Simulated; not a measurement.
# Ge2Cs2H4O8, r2SCAN: a self-consistent calculation at fixed positions

Program: an electronic-structure code (development build), plane waves with its own PAW datasets. The cell is a known structure type with other elements put in, then strained and with its atoms displaced. It was generated, and needn't be a real material.

## Input

Lengths are in Å, energies in eV and positions fractional. Keys for the starting density, mixing and convergence are left out.

```yaml
crystal:
  lattice:
    - [0.024693, 5.455841, 3.866591]
    - [-0.019189, -5.458062, 3.869725]
    - [5.690833, 0.023868, -3.86413]
  atoms:
    - { symbol: Ge, position: [0.002644, 0.997576, 0.992984] }
    - { symbol: Ge, position: [0.757647, 0.252858, 0.498908] }
    - { symbol: Cs, position: [0.485198, 0.479794, 0.993205] }
    - { symbol: Cs, position: [0.240062, 0.739203, 0.49496] }
    - { symbol: H, position: [0.020048, 0.655492, 0.928963] }
    - { symbol: H, position: [0.730169, 0.090933, 0.08856] }
    - { symbol: H, position: [0.849513, 0.98663, 0.583858] }
    - { symbol: H, position: [0.395125, 0.260186, 0.424754] }
    - { symbol: O, position: [0.202614, 0.267629, 0.233578] }
    - { symbol: O, position: [0.039548, 0.971101, 0.750088] }
    - { symbol: O, position: [0.736435, 0.283457, 0.262033] }
    - { symbol: O, position: [0.033946, 0.47266, 0.747853] }
    - { symbol: O, position: [0.020853, 0.780966, 0.052333] }
    - { symbol: O, position: [0.722885, 0.966746, 0.943105] }
    - { symbol: O, position: [0.726277, 0.98993, 0.457747] }
    - { symbol: O, position: [0.532722, 0.267621, 0.551098] }
kpoints:
  mp_grid: { grid: [3, 3, 3], shift: [0.0, 0.5, 0.5] }
magnetization:
  spin_polarized: false
scf:
  occupations: { method: fermi_dirac }
  lower_state_search: "off"
hamiltonian:
  pseudopotentials: { kind: paw }
  xc: r2scan
basis:
  ecutwfc: 500
```

## Result

- Free energy: -24588.4311 eV per cell, -1536.7769 eV per atom (its zero depends on the PAW datasets)
- Energy extrapolated to zero smearing: -24588.1812 eV per cell
- Valence electrons: 98
- k-points at the start of the run: 14
- Spin: not polarised

Electrons near each atom are the smooth valence density's integral over a sphere (radii in Å: Ge 1.40, Cs 1.40, H 0.66, O 0.95). The spheres may overlap, only waves up to 11 Å⁻¹ are summed, and the values aren't ionic charges.

| Atom | Electrons |
|---|---|
| Ge 1 | 15.84 |
| Ge 2 | 16.12 |
| Cs 3 | 6.70 |
| Cs 4 | 6.71 |
| H 5 | 1.08 |
| H 6 | 0.94 |
| H 7 | 1.01 |
| H 8 | 0.95 |
| O 9 | 5.72 |
| O 10 | 5.69 |
| O 11 | 5.75 |
| O 12 | 5.67 |
| O 13 | 6.01 |
| O 14 | 5.90 |
| O 15 | 6.04 |
| O 16 | 5.96 |

Long-wave Fourier components of the smooth valence density, as its integral over the cell times exp(-iG·r), in electrons:

| h k l | d, Å | Re | Im |
|---|---|---|---|
| 0 0 1 | 5.693 | -0.12 | 0.97 |
| 1 0 0 | 5.533 | 17.6 | 14.9 |
| 0 1 -1 | 5.529 | 16.0 | 15.2 |
| 0 1 0 | 5.513 | 15.8 | -16.4 |
| 1 0 -1 | 5.505 | 14.5 | -16.2 |
| 1 -1 0 | 5.457 | -0.77 | 0.20 |
| 1 -1 1 | 3.955 | 32.0 | 0.28 |
| 1 -1 -1 | 3.924 | 31.3 | -1.69 |
| 1 1 -1 | 3.868 | 0.20 | 0.64 |
| 1 0 1 | 3.261 | 16.6 | -3.02 |
| 0 1 -2 | 3.258 | 17.0 | -1.47 |
| 0 1 1 | 3.248 | 0.52 | 17.8 |
| 1 0 -2 | 3.244 | 1.52 | 17.0 |
| 1 1 0 | 3.202 | 26.5 | 18.8 |

This state isn't known to be the ground state.
